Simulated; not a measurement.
# K4O5Cs2Cr2, a composed functional: a self-consistent calculation at fixed positions

Program: an electronic-structure code (development build), plane waves with its own PAW datasets. The cell is a known structure type with other elements put in, at an estimated volume. It was generated, and needn't be a real material.

## Input

Lengths are in Å, energies in eV and positions fractional. Keys for the starting density, mixing and convergence are left out.

```yaml
crystal:
  lattice:
    - [3.5719122, 5.74868705, 0.0]
    - [3.5719122, -5.74868705, 0.0]
    - [0.21702155, 0.0, -7.06273131]
  atoms:
    - { symbol: K, position: [0.7781, 0.2219, 0.0] }
    - { symbol: K, position: [0.2219, 0.7781, 0.0] }
    - { symbol: O, position: [0.5715, 0.8597, 0.7742] }
    - { symbol: O, position: [0.1403, 0.4285, 0.2258] }
    - { symbol: O, position: [0.4285, 0.1403, 0.2258] }
    - { symbol: O, position: [0.8597, 0.5715, 0.7742] }
    - { symbol: Cs, position: [0.3285, 0.3285, 0.8064] }
    - { symbol: Cs, position: [0.6715, 0.6715, 0.1936] }
    - { symbol: Cr, position: [0.1931, 0.1931, 0.3183] }
    - { symbol: Cr, position: [0.8069, 0.8069, 0.6817] }
    - { symbol: O, position: [0.0, 0.0, 0.5] }
    - { symbol: K, position: [0.2455, 0.7545, 0.5] }
    - { symbol: K, position: [0.7545, 0.2455, 0.5] }
kpoints:
  mp_grid: { grid: [3, 3, 3], shift: [0.0, 0.0, 0.5] }
magnetization:
  spin_polarized: false
scf:
  occupations: { method: fermi_dirac, width: 0.1397 }
  lower_state_search: "off"
hamiltonian:
  pseudopotentials: { kind: paw }
  xc: { exchange: r2scan, correlation: pbe }
basis:
  ecutwfc: 500
```

## Result

- Free energy: -27151.6304 eV per cell, -2088.5870 eV per atom (its zero depends on the PAW datasets)
- Energy extrapolated to zero smearing: -27151.3208 eV per cell
- Valence electrons: 112
- k-points at the start of the run: 10
- Spin: not polarised

Electrons near each atom are the smooth valence density's integral over a sphere (radii in Å: K 1.40, O 0.95, Cs 1.40, Cr 1.40). The spheres may overlap, only waves up to 11 Å⁻¹ are summed, and the values aren't ionic charges.

| Atom | Electrons |
|---|---|
| K 1 | 7.88 |
| K 2 | 7.88 |
| O 3 | 5.62 |
| O 4 | 5.62 |
| O 5 | 5.62 |
| O 6 | 5.62 |
| Cs 7 | 6.72 |
| Cs 8 | 6.72 |
| Cr 9 | 13.96 |
| Cr 10 | 13.96 |
| O 11 | 5.71 |
| K 12 | 7.86 |
| K 13 | 7.86 |

Long-wave Fourier components of the smooth valence density, as its integral over the cell times exp(-iG·r), in electrons:

| h k l | d, Å | Re | Im |
|---|---|---|---|
| 0 0 1 | 7.063 | -7.96 | 0.00 |
| 0 1 0 | 6.066 | 8.21 | 0.00 |
| 1 0 0 | 6.066 | 8.21 | 0.00 |
| 1 -1 0 | 5.749 | 9.27 | 0.00 |
| 0 1 1 | 4.662 | -32.8 | 0.00 |
| 1 0 1 | 4.662 | -32.8 | 0.00 |
| 0 1 -1 | 4.543 | 15.1 | 0.00 |
| 1 0 -1 | 4.543 | 15.1 | 0.00 |
| 1 -1 1 | 4.458 | -11.3 | 0.00 |
| 1 -1 -1 | 4.458 | -11.3 | 0.00 |
| 1 1 0 | 3.570 | -9.96 | 0.00 |
| 0 0 2 | 3.531 | -10.4 | 0.00 |
| 1 -2 0 | 3.377 | 5.75 | 0.00 |
| 2 -1 0 | 3.377 | 5.75 | 0.00 |

This state isn't known to be the ground state.
